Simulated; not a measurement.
# Ag4La4O4S4, PBE: a self-consistent calculation at fixed positions

Program: an electronic-structure code (development build), plane waves with its own PAW datasets. The cell is a crystal's, with a point defect. It was generated, and needn't be a real material.

## Input

Lengths are in Å, energies in eV and positions fractional. Keys for the starting density, mixing and convergence are left out.

```yaml
crystal:
  lattice:
    - [8.323117, 0.087448, 0.018234]
    - [0.043724, 4.113145, -0.034401]
    - [4.181906, -0.033055, 9.274579]
  atoms:
    - { symbol: Ag, position: [0.113656, 0.250529, 0.500394] }
    - { symbol: Ag, position: [0.613204, 0.246262, 0.512595] }
    - { symbol: La, position: [0.38409, 0.776742, 0.498612] }
    - { symbol: Ag, position: [0.861109, 0.751511, 0.505176] }
    - { symbol: O, position: [0.372764, 0.254921, 0.00056] }
    - { symbol: O, position: [0.859076, 0.253527, 0.014343] }
    - { symbol: O, position: [0.131253, 0.733095, 0.993638] }
    - { symbol: O, position: [0.622467, 0.746987, 0.003781] }
    - { symbol: S, position: [0.275022, 0.22806, 0.712427] }
    - { symbol: S, position: [0.805704, 0.228903, 0.683038] }
    - { symbol: S, position: [0.200862, 0.782311, 0.308069] }
    - { symbol: S, position: [0.744159, 0.787347, 0.305349] }
    - { symbol: La, position: [0.053254, 0.261942, 0.145647] }
    - { symbol: La, position: [0.562328, 0.24139, 0.132762] }
    - { symbol: La, position: [0.435748, 0.76247, 0.870351] }
    - { symbol: Ag, position: [0.953414, 0.727052, 0.865188] }
kpoints:
  mp_grid: { grid: [3, 5, 2], shift: [0.5, 0.0, 0.0] }
magnetization:
  spin_polarized: false
scf:
  occupations: { method: fermi_dirac }
  lower_state_search: "off"
hamiltonian:
  pseudopotentials: { kind: paw }
  xc: pbe
basis:
  ecutwfc: 420
```

## Result

- Free energy: -61255.2034 eV per cell, -3828.4502 eV per atom (its zero depends on the PAW datasets)
- Energy extrapolated to zero smearing: -61255.1445 eV per cell
- Valence electrons: 168
- k-points at the start of the run: 16
- Spin: not polarised

Electrons near each atom are the smooth valence density's integral over a sphere (radii in Å: Ag 1.40, La 1.40, O 0.95, S 1.32). The spheres may overlap, only waves up to 11 Å⁻¹ are summed, and the values aren't ionic charges.

| Atom | Electrons |
|---|---|
| Ag 1 | 18.10 |
| Ag 2 | 18.12 |
| La 3 | 8.36 |
| Ag 4 | 18.09 |
| O 5 | 5.67 |
| O 6 | 5.56 |
| O 7 | 5.62 |
| O 8 | 5.61 |
| S 9 | 5.28 |
| S 10 | 5.23 |
| S 11 | 5.31 |
| S 12 | 5.31 |
| La 13 | 8.17 |
| La 14 | 8.31 |
| La 15 | 8.27 |
| Ag 16 | 17.77 |

Long-wave Fourier components of the smooth valence density, as the integral over the cell of the density times exp(-iG·r), in electrons:

| h k l | d, Å | Re | Im |
|---|---|---|---|
| 0 0 1 | 9.264 | -16.6 | 7.41 |
| 1 0 1 | 7.604 | -2.15 | -1.73 |
| 1 0 0 | 7.578 | 15.1 | 9.64 |
| 1 0 2 | 4.971 | 4.00 | 17.9 |
| 1 0 -1 | 4.949 | 0.10 | -11.8 |
| 0 0 2 | 4.632 | 57.9 | 5.16 |
| 2 0 1 | 4.161 | -2.51 | 17.6 |
| 0 1 0 | 4.112 | 1.54 | -0.29 |
| 2 0 2 | 3.802 | -8.15 | -2.60 |
| 2 0 0 | 3.789 | 12.3 | -3.16 |
| 0 1 -1 | 3.782 | 5.42 | 16.7 |
| 0 1 1 | 3.735 | -13.9 | 13.3 |
| 1 1 0 | 3.655 | -12.9 | 13.8 |
| 1 1 1 | 3.636 | -1.21 | -2.17 |

This state isn't known to be the ground state.
